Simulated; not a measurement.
# LiF6Sn, r2SCAN: a self-consistent calculation at fixed positions

Program: an electronic-structure code (development build), plane waves with its own PAW datasets. The cell is a known structure type with other elements put in, at an estimated volume. It was generated, and needn't be a real material.

## Input

Lengths are in Å, energies in eV and positions fractional. Keys for the starting density, mixing and convergence are left out.

```yaml
crystal:
  lattice:
    - [0.0, 3.74366, 3.74366]
    - [3.74366, 0.0, 3.74366]
    - [3.74366, 3.74366, 0.0]
  atoms:
    - { symbol: Li, position: [0.5, 0.5, 0.5] }
    - { symbol: F, position: [0.7971, 0.2029, 0.2029] }
    - { symbol: F, position: [0.2029, 0.7971, 0.2029] }
    - { symbol: F, position: [0.2029, 0.7971, 0.7971] }
    - { symbol: F, position: [0.7971, 0.2029, 0.7971] }
    - { symbol: F, position: [0.2029, 0.2029, 0.7971] }
    - { symbol: F, position: [0.7971, 0.7971, 0.2029] }
    - { symbol: Sn, position: [0.0, 0.0, 0.0] }
kpoints:
  mp_grid: { grid: [4, 4, 4], shift: [0.0, 0.0, 0.0] }
magnetization:
  spin_polarized: false
scf:
  occupations: { method: fermi_dirac, width: 0.1107 }
  lower_state_search: "off"
hamiltonian:
  pseudopotentials: { kind: paw }
  xc: r2scan
total_charge: 1
basis:
  ecutwfc: 500
```

## Result

- Free energy: -11075.5252 eV per cell, -1384.4407 eV per atom (its zero depends on the PAW datasets)
- Energy extrapolated to zero smearing: -11075.4024 eV per cell
- Valence electrons: 58
- k-points at the start of the run: 8
- Spin: not polarised

Electrons near each atom are the smooth valence density's integral over a sphere (radii in Å: Li 1.40, F 0.96, Sn 1.40). The spheres may overlap, only waves up to 11 Å⁻¹ are summed, and the values aren't ionic charges.

| Atom | Electrons |
|---|---|
| Li 1 | 2.45 |
| F 2 | 7.12 |
| F 3 | 7.12 |
| F 4 | 7.12 |
| F 5 | 7.12 |
| F 6 | 7.12 |
| F 7 | 7.12 |
| Sn 8 | 22.87 |

Long-wave Fourier components of the smooth valence density, as its integral over the cell times exp(-iG·r), in electrons:

| h k l | d, Å | Re | Im |
|---|---|---|---|
| 0 0 1 | 4.323 | 18.9 | 0.00 |
| 0 1 0 | 4.323 | 18.9 | 0.00 |
| 1 0 0 | 4.323 | 18.9 | 0.00 |
| 1 1 1 | 4.323 | 18.9 | 0.00 |
| 0 1 1 | 3.744 | 25.2 | 0.00 |
| 1 0 1 | 3.744 | 25.2 | 0.00 |
| 1 1 0 | 3.744 | 25.2 | 0.00 |
| 1 2 1 | 2.647 | 2.17 | 0.00 |
| 2 1 1 | 2.647 | 2.17 | 0.00 |
| 0 1 -1 | 2.647 | 2.17 | 0.00 |
| 1 0 -1 | 2.647 | 2.17 | 0.00 |
| 1 1 2 | 2.647 | 2.17 | 0.00 |
| 1 -1 0 | 2.647 | 2.17 | 0.00 |
| 0 1 2 | 2.257 | 2.82 | 0.00 |

This state isn't known to be the ground state.
